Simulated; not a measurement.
# S5Pd4Sb4, a composed functional: a self-consistent calculation at fixed positions

Program: an electronic-structure code (development build), plane waves with its own PAW datasets. The cell is a known structure type with other elements put in, then strained and with its atoms displaced. It was generated, and needn't be a real material.

## Input

Lengths are in Å, energies in eV and positions fractional. Keys for the starting density, mixing and convergence are left out.

```yaml
crystal:
  lattice:
    - [0.010253, -0.050346, 4.026391]
    - [5.74606, -5.946976, 2.099049]
    - [5.598017, 5.809186, -2.069997]
  atoms:
    - { symbol: S, position: [0.005574, 0.012038, 0.008597] }
    - { symbol: S, position: [0.370427, 0.929683, 0.689247] }
    - { symbol: S, position: [0.307232, 0.308679, 0.948861] }
    - { symbol: S, position: [0.631988, 0.071827, 0.311715] }
    - { symbol: S, position: [0.693754, 0.696087, 0.068599] }
    - { symbol: Pd, position: [0.11432, 0.296216, 0.525662] }
    - { symbol: Pd, position: [0.405739, 0.478277, 0.293811] }
    - { symbol: Pd, position: [0.882816, 0.708994, 0.490184] }
    - { symbol: Pd, position: [0.576788, 0.526188, 0.716457] }
    - { symbol: Sb, position: [0.254075, 0.818269, 0.311106] }
    - { symbol: Sb, position: [0.054707, 0.704553, 0.822764] }
    - { symbol: Sb, position: [0.779008, 0.176156, 0.695936] }
    - { symbol: Sb, position: [0.954567, 0.295469, 0.181853] }
kpoints:
  mp_grid: { grid: [5, 3, 3], shift: [0.5, 0.0, 0.0] }
magnetization:
  spin_polarized: false
scf:
  occupations: { method: cold, width: 0.0149 }
  lower_state_search: "off"
hamiltonian:
  pseudopotentials: { kind: paw }
  xc: { exchange: b88, correlation: pbe }
basis:
  ecutwfc: 420
```

## Result

- Free energy: -58507.8769 eV per cell, -4500.6059 eV per atom (its zero depends on the PAW datasets)
- Energy extrapolated to zero smearing: -58507.8768 eV per cell
- Valence electrons: 162
- k-points at the start of the run: 23
- Spin: not polarised

Electrons near each atom are the smooth valence density's integral over a sphere (radii in Å: S 1.32, Pd 1.40, Sb 1.40). The spheres may overlap, only waves up to 11 Å⁻¹ are summed, and the values aren't ionic charges.

| Atom | Electrons |
|---|---|
| S 1 | 5.12 |
| S 2 | 5.12 |
| S 3 | 5.14 |
| S 4 | 5.11 |
| S 5 | 5.12 |
| Pd 6 | 17.20 |
| Pd 7 | 17.19 |
| Pd 8 | 17.23 |
| Pd 9 | 17.20 |
| Sb 10 | 12.95 |
| Sb 11 | 13.01 |
| Sb 12 | 12.95 |
| Sb 13 | 13.01 |

Long-wave Fourier components of the smooth valence density, as its integral over the cell times exp(-iG·r), in electrons:

| h k l | d, Å | Re | Im |
|---|---|---|---|
| 0 1 0 | 8.242 | -27.1 | 0.43 |
| 0 0 1 | 8.048 | -28.2 | 1.14 |
| 0 1 -1 | 5.850 | 10.1 | -0.68 |
| 0 1 1 | 5.671 | 5.31 | -1.21 |
| 0 2 0 | 4.121 | -26.1 | -0.92 |
| 0 0 2 | 4.024 | -23.2 | -0.99 |
| 1 1 -1 | 3.836 | 13.1 | -1.26 |
| 1 1 0 | 3.799 | 13.8 | -0.93 |
| 1 0 -1 | 3.788 | 13.9 | -1.37 |
| 1 0 0 | 3.778 | 14.4 | -1.91 |
| 0 2 -1 | 3.716 | -13.6 | -0.90 |
| 0 1 -2 | 3.662 | 35.2 | 1.36 |
| 0 2 1 | 3.623 | 34.7 | -1.69 |
| 0 1 2 | 3.573 | -13.7 | -0.58 |

This state isn't known to be the ground state.
